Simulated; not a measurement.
# Nd2O2, PBE +U: a self-consistent calculation at fixed positions

Program: an electronic-structure code (development build), plane waves with its own PAW datasets. The cell is a known structure type with other elements put in, at an estimated volume. It was generated, and needn't be a real material.

## Input

Lengths are in Å, energies in eV and positions fractional. Keys for the starting density, mixing and convergence are left out.

```yaml
crystal:
  lattice:
    - [5.24821047, 2.62410524, 2.62410524]
    - [2.62410524, 5.24821047, 2.62410524]
    - [2.62410524, 2.62410524, 5.24821047]
  atoms:
    - { symbol: Nd, position: [0.0, 0.0, 0.0], spin: 4.0 }
    - { symbol: Nd, position: [0.5, 0.5, 0.5], spin: 4.0 }
    - { symbol: O, position: [0.25, 0.25, 0.25] }
    - { symbol: O, position: [0.75, 0.75, 0.75] }
kpoints:
  mp_grid: { grid: [6, 6, 6], shift: [0.5, 0.5, 0.5] }
magnetization:
  spin_polarized: true
scf:
  occupations: { method: fermi_dirac }
hamiltonian:
  pseudopotentials: { kind: paw }
  xc: pbe
  hubbard:
    projectors: all-electron-ortho-atomic
    sites: [{ species: Nd, l: f, u_eff: 3.28 }]
basis:
  ecutwfc: 420
```

## Result

- Free energy: -15801.6755 eV per cell, -3950.4189 eV per atom (its zero depends on the PAW datasets)
- Energy extrapolated to zero smearing: -15801.6156 eV per cell
- Valence electrons: 40
- k-points at the start of the run: 108 (the crystal's symmetry wasn't imposed)
- Spin: collinear
- Total spin moment of the cell: about 7.2 μB

Electrons near each atom are the smooth valence density's integral over a sphere (radii in Å: Nd 1.40, O 0.95). The spheres may overlap, only waves up to 11 Å⁻¹ are summed, and the values aren't ionic charges. The spin moments are the program's own, from other spheres that don't overlap.

| Atom | Electrons | Spin moment, μB |
|---|---|---|
| Nd 1 | 11.57 | 3.32 |
| Nd 2 | 11.57 | 3.32 |
| O 3 | 5.58 | -0.04 |
| O 4 | 5.58 | -0.04 |

Long-wave Fourier components of the smooth valence density, as its integral over the cell times exp(-iG·r), in electrons:

| h k l | d, Å | Re | Im |
|---|---|---|---|
| 2 2 2 | 3.030 | 4.33 | 0.00 |
| 1 1 0 | 3.030 | 4.33 | 0.00 |
| 0 1 1 | 3.030 | 4.33 | 0.00 |
| 1 0 1 | 3.030 | 4.33 | 0.00 |
| 1 1 2 | 2.624 | 19.2 | 0.00 |
| 1 2 1 | 2.624 | 19.2 | 0.00 |
| 2 1 1 | 2.624 | 19.2 | 0.00 |
| 3 2 3 | 1.855 | 10.5 | 0.00 |
| 3 3 2 | 1.855 | 10.5 | 0.00 |
| 2 3 3 | 1.855 | 10.5 | 0.00 |
| 0 1 -1 | 1.855 | 10.5 | 0.00 |
| 1 0 -1 | 1.855 | 10.5 | 0.00 |
| 1 -1 0 | 1.855 | 10.5 | 0.00 |
| 4 3 3 | 1.582 | -1.00 | 0.00 |

This state isn't known to be the ground state. An open f shell has many self-consistent states, and a run often ends in a higher one.
